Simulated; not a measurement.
# PtS2Hg12Na6, r2SCAN: a self-consistent calculation at fixed positions

Program: an electronic-structure code (development build), plane waves with its own PAW datasets. The cell is a stack of two films. It was generated, and needn't be a real material.

## Input

Lengths are in Å, energies in eV and positions fractional. Keys for the starting density, mixing and convergence are left out.

```yaml
crystal:
  lattice:
    - [3.301132, -0.027708, -0.012326]
    - [0.041183, -4.816744, -0.03987]
    - [-0.105054, 0.228633, 28.334252]
  atoms:
    - { symbol: Pt, position: [0.032509, 0.069207, 0.054978] }
    - { symbol: S, position: [0.529331, 0.318779, 0.098746] }
    - { symbol: S, position: [0.570201, 0.846779, 0.021675] }
    - { symbol: Hg, position: [0.435645, 0.975942, 0.201565] }
    - { symbol: Hg, position: [0.461553, 0.454162, 0.338627] }
    - { symbol: Hg, position: [0.434458, 0.958641, 0.476632] }
    - { symbol: Hg, position: [0.396461, 0.46397, 0.622962] }
    - { symbol: Hg, position: [0.391289, 0.938302, 0.770599] }
    - { symbol: Hg, position: [0.404043, 0.489178, 0.921934] }
    - { symbol: Hg, position: [0.40793, 0.436744, 0.2442] }
    - { symbol: Hg, position: [0.426006, 0.952452, 0.381466] }
    - { symbol: Hg, position: [0.435651, 0.437274, 0.536506] }
    - { symbol: Hg, position: [0.408915, 0.007682, 0.679697] }
    - { symbol: Hg, position: [0.467605, 0.447551, 0.818818] }
    - { symbol: Hg, position: [0.429949, 0.97753, 0.961007] }
    - { symbol: Na, position: [0.945958, 0.489454, 0.147939] }
    - { symbol: Na, position: [0.876278, 0.00487, 0.293572] }
    - { symbol: Na, position: [0.912669, 0.468025, 0.437797] }
    - { symbol: Na, position: [0.85182, 0.888096, 0.565247] }
    - { symbol: Na, position: [0.934524, 0.44418, 0.725568] }
    - { symbol: Na, position: [0.977249, 0.955574, 0.861559] }
kpoints:
  mp_grid: { grid: [5, 4, 1], shift: [0.5, 0.5, 0.0] }
magnetization:
  spin_polarized: false
scf:
  occupations: { method: fermi_dirac }
  lower_state_search: "off"
hamiltonian:
  pseudopotentials: { kind: paw }
  xc: r2scan
basis:
  ecutwfc: 500
```

## Result

- Free energy: -189212.4693 eV per cell, -9010.1176 eV per atom (its zero depends on the PAW datasets)
- Energy extrapolated to zero smearing: -189212.3736 eV per cell
- Valence electrons: 324
- k-points at the start of the run: 10
- Spin: not polarised

Electrons near each atom are the smooth valence density's integral over a sphere (radii in Å: Pt 1.40, S 1.32, Hg 1.40, Na 1.40). The spheres may overlap, only waves up to 11 Å⁻¹ are summed, and the values aren't ionic charges.

| Atom | Electrons |
|---|---|
| Pt 1 | 17.46 |
| S 2 | 5.56 |
| S 3 | 6.78 |
| Hg 4 | 18.70 |
| Hg 5 | 18.76 |
| Hg 6 | 18.70 |
| Hg 7 | 18.76 |
| Hg 8 | 18.76 |
| Hg 9 | 18.69 |
| Hg 10 | 18.79 |
| Hg 11 | 18.75 |
| Hg 12 | 18.80 |
| Hg 13 | 18.70 |
| Hg 14 | 18.68 |
| Hg 15 | 19.33 |
| Na 16 | 8.70 |
| Na 17 | 8.41 |
| Na 18 | 8.32 |
| Na 19 | 8.41 |
| Na 20 | 8.35 |
| Na 21 | 8.34 |

Long-wave Fourier components of the smooth valence density, as its integral over the cell times exp(-iG·r), in electrons:

| h k l | d, Å | Re | Im |
|---|---|---|---|
| 0 0 1 | 28.331 | -14.1 | 5.95 |
| 0 0 2 | 14.165 | -8.33 | 15.7 |
| 0 0 3 | 9.444 | 4.01 | 13.3 |
| 0 0 4 | 7.083 | 14.4 | 2.99 |
| 0 0 5 | 5.666 | 11.5 | 7.56 |
| 0 1 0 | 4.816 | 13.9 | -12.6 |
| 0 1 -1 | 4.761 | 22.2 | 0.76 |
| 0 1 1 | 4.735 | 8.52 | -6.71 |
| 0 0 6 | 4.722 | 1.33 | -6.94 |
| 0 1 -2 | 4.582 | 23.6 | 8.38 |
| 0 1 2 | 4.537 | 2.18 | 4.73 |
| 0 1 -3 | 4.319 | 14.8 | 37.5 |
| 0 1 3 | 4.262 | 20.4 | -43.9 |
| 0 0 7 | 4.047 | -49.1 | 12.6 |

This state isn't known to be the ground state.
